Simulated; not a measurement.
# Nb2S2C, PBE with spin-orbit coupling: a self-consistent calculation at fixed positions

Program: an electronic-structure code (development build), plane waves with its own PAW datasets. The cell is strained, with displaced atoms. It was generated, and needn't be a real material.

## Input

Lengths are in Å, energies in eV and positions fractional. Keys for the starting density, mixing and convergence are left out.

```yaml
crystal:
  lattice:
    - [3.332739, 0.028055, 0.029167]
    - [-1.642073, 2.766999, -0.06519]
    - [0.076259, -0.152782, 8.549255]
  atoms:
    - { symbol: Nb, position: [0.331387, 0.670261, 0.137916], spin: 1, spin_axis: [0.00892, -0.01787, 0.9998] }
    - { symbol: Nb, position: [0.65452, 0.324445, 0.859659], spin: 1, spin_axis: [0.00892, -0.01787, 0.9998] }
    - { symbol: S, position: [0.326266, 0.654493, 0.665336] }
    - { symbol: S, position: [0.672863, 0.332311, 0.335047] }
    - { symbol: C, position: [0.018576, 0.99721, 0.001341] }
kpoints:
  mp_grid: { grid: [6, 6, 2], shift: [0.5, 0.0, 0.5] }
magnetization:
  noncollinear: true
  spin_orbit: true
scf:
  occupations: { method: fermi_dirac }
hamiltonian:
  pseudopotentials: { kind: paw_fr }
  xc: pbe
basis:
  ecutwfc: 420
```

## Result

- Free energy: -11165.9733 eV per cell, -2233.1947 eV per atom (its zero depends on the PAW datasets)
- Energy extrapolated to zero smearing: -11165.9472 eV per cell
- Valence electrons: 42
- k-points at the start of the run: 72
- Spin: spinor wavefunctions, with every site's spin moment under 0.01 μB

Electrons near each atom are the smooth valence density's integral over a sphere (radii in Å: Nb 1.40, S 1.32, C 1.06). The spheres may overlap, only waves up to 11 Å⁻¹ are summed, and the values aren't ionic charges.

| Atom | Electrons |
|---|---|
| Nb 1 | 11.59 |
| Nb 2 | 11.57 |
| S 3 | 5.38 |
| S 4 | 5.36 |
| C 5 | 4.00 |

Long-wave Fourier components of the smooth valence density, as its integral over the cell times exp(-iG·r), in electrons:

| h k l | d, Å | Re | Im |
|---|---|---|---|
| 0 0 1 | 8.544 | 13.4 | 0.09 |
| 0 0 2 | 4.272 | -3.95 | -0.09 |
| 1 0 0 | 2.880 | -6.79 | -0.58 |
| 0 0 3 | 2.848 | -3.96 | -0.33 |
| 1 -1 0 | 2.836 | -6.58 | -0.39 |
| 0 1 0 | 2.779 | -5.96 | -0.15 |
| 1 0 -1 | 2.732 | 3.56 | -0.10 |
| 1 0 1 | 2.727 | -5.43 | -0.90 |
| 1 -1 1 | 2.719 | 4.01 | -0.07 |
| 0 1 -1 | 2.672 | -5.20 | 0.13 |
| 1 -1 -1 | 2.665 | -5.31 | -0.66 |
| 0 1 1 | 2.615 | 4.46 | 0.04 |
| 1 -1 2 | 2.401 | 14.4 | 0.01 |
| 1 0 -2 | 2.392 | 14.2 | 0.11 |

This state isn't known to be the ground state.
